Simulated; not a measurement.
# Cu4O8Ga4, PBE +U: a self-consistent calculation at fixed positions

Program: an electronic-structure code (development build), plane waves with its own PAW datasets. The cell matches entry 1531589 of the Crystallography Open Database, at 0.989 times its volume per atom.

## Input

Lengths are in Å, energies in eV and positions fractional. Keys for the starting density, mixing and convergence are left out.

```yaml
crystal:
  lattice:
    - [1.49971026, 2.59757189, 0.0]
    - [-1.49971026, 2.59757189, 11.39690147]
    - [2.99942053, 0.0, 11.39690147]
  atoms:
    - { symbol: Cu, position: [0.375, 0.2917, 0.9583] }
    - { symbol: Cu, position: [0.875, 0.7917, 0.4583] }
    - { symbol: Cu, position: [0.12495, 0.20835, 0.54165] }
    - { symbol: Cu, position: [0.62495, 0.70835, 0.04165] }
    - { symbol: O, position: [0.4559, 0.2108, 0.8774] }
    - { symbol: O, position: [0.9559, 0.7108, 0.3774] }
    - { symbol: O, position: [0.20585, 0.12745, 0.46075] }
    - { symbol: O, position: [0.70585, 0.62745, 0.96075] }
    - { symbol: O, position: [0.2941, 0.3726, 0.0392] }
    - { symbol: O, position: [0.7941, 0.8726, 0.5392] }
    - { symbol: O, position: [0.04415, 0.28925, 0.62255] }
    - { symbol: O, position: [0.54415, 0.78925, 0.12255] }
    - { symbol: Ga, position: [0.0, 0.0, 0.0] }
    - { symbol: Ga, position: [0.5, 0.5, 0.5] }
    - { symbol: Ga, position: [0.25, 0.75, 0.75] }
    - { symbol: Ga, position: [0.75, 0.25, 0.25] }
kpoints:
  mp_grid: { grid: [6, 4, 4], shift: [0.0, 0.0, 0.0] }
magnetization:
  spin_polarized: false
scf:
  occupations: { method: tetrahedron }
hamiltonian:
  pseudopotentials: { kind: paw }
  xc: pbe
  hubbard: { projectors: atomic, sites: [{ species: Cu, l: d, u_eff: 1.91 }] }
basis:
  ecutwfc: 420
```

## Result

- Free energy: -46172.4752 eV per cell, -2885.7797 eV per atom (its zero depends on the PAW datasets)
- Valence electrons: 176
- k-points at the start of the run: 52
- Spin: not polarised

Electrons near each atom are the smooth valence density's integral over a sphere (radii in Å: Cu 1.40, O 0.95, Ga 1.40). The spheres may overlap, only waves up to 11 Å⁻¹ are summed, and the values aren't ionic charges.

| Atom | Electrons |
|---|---|
| Cu 1 | 18.93 |
| Cu 2 | 18.93 |
| Cu 3 | 18.93 |
| Cu 4 | 18.93 |
| O 5 | 5.75 |
| O 6 | 5.75 |
| O 7 | 5.75 |
| O 8 | 5.75 |
| O 9 | 5.75 |
| O 10 | 5.75 |
| O 11 | 5.75 |
| O 12 | 5.75 |
| Ga 13 | 12.78 |
| Ga 14 | 12.78 |
| Ga 15 | 12.78 |
| Ga 16 | 12.78 |

Eigenvalues of the Hubbard occupation matrices (for one spin):

- Cu 1 3d: 0.91 1.00 1.00 1.00 1.00
- Cu 2 3d: 0.91 1.00 1.00 1.00 1.00
- Cu 3 3d: 0.91 1.00 1.00 1.00 1.00
- Cu 4 3d: 0.91 1.00 1.00 1.00 1.00

Long-wave Fourier components of the smooth valence density, as the integral over the cell of the density times exp(-iG·r), in electrons:

| h k l | d, Å | Re | Im |
|---|---|---|---|
| 0 2 2 | 5.699 | -4.41 | 0.00 |
| 0 4 4 | 2.849 | 71.3 | 0.00 |
| 0 1 -1 | 2.598 | -9.95 | 0.01 |
| 1 0 1 | 2.598 | -9.95 | -0.01 |
| 1 1 0 | 2.598 | -9.93 | 0.00 |
| 0 0 2 | 2.533 | 60.5 | 0.02 |
| 0 2 0 | 2.533 | -60.5 | 0.02 |
| 1 1 2 | 2.533 | -60.5 | -0.01 |
| 1 -1 0 | 2.533 | 60.5 | 0.02 |
| 1 0 -1 | 2.533 | -60.5 | 0.00 |
| 1 2 1 | 2.533 | 60.5 | 0.00 |
| 0 1 3 | 2.364 | 50.4 | 0.01 |
| 0 3 1 | 2.364 | 50.4 | -0.01 |
| 1 2 3 | 2.364 | 50.4 | 0.01 |

This state isn't known to be the ground state.
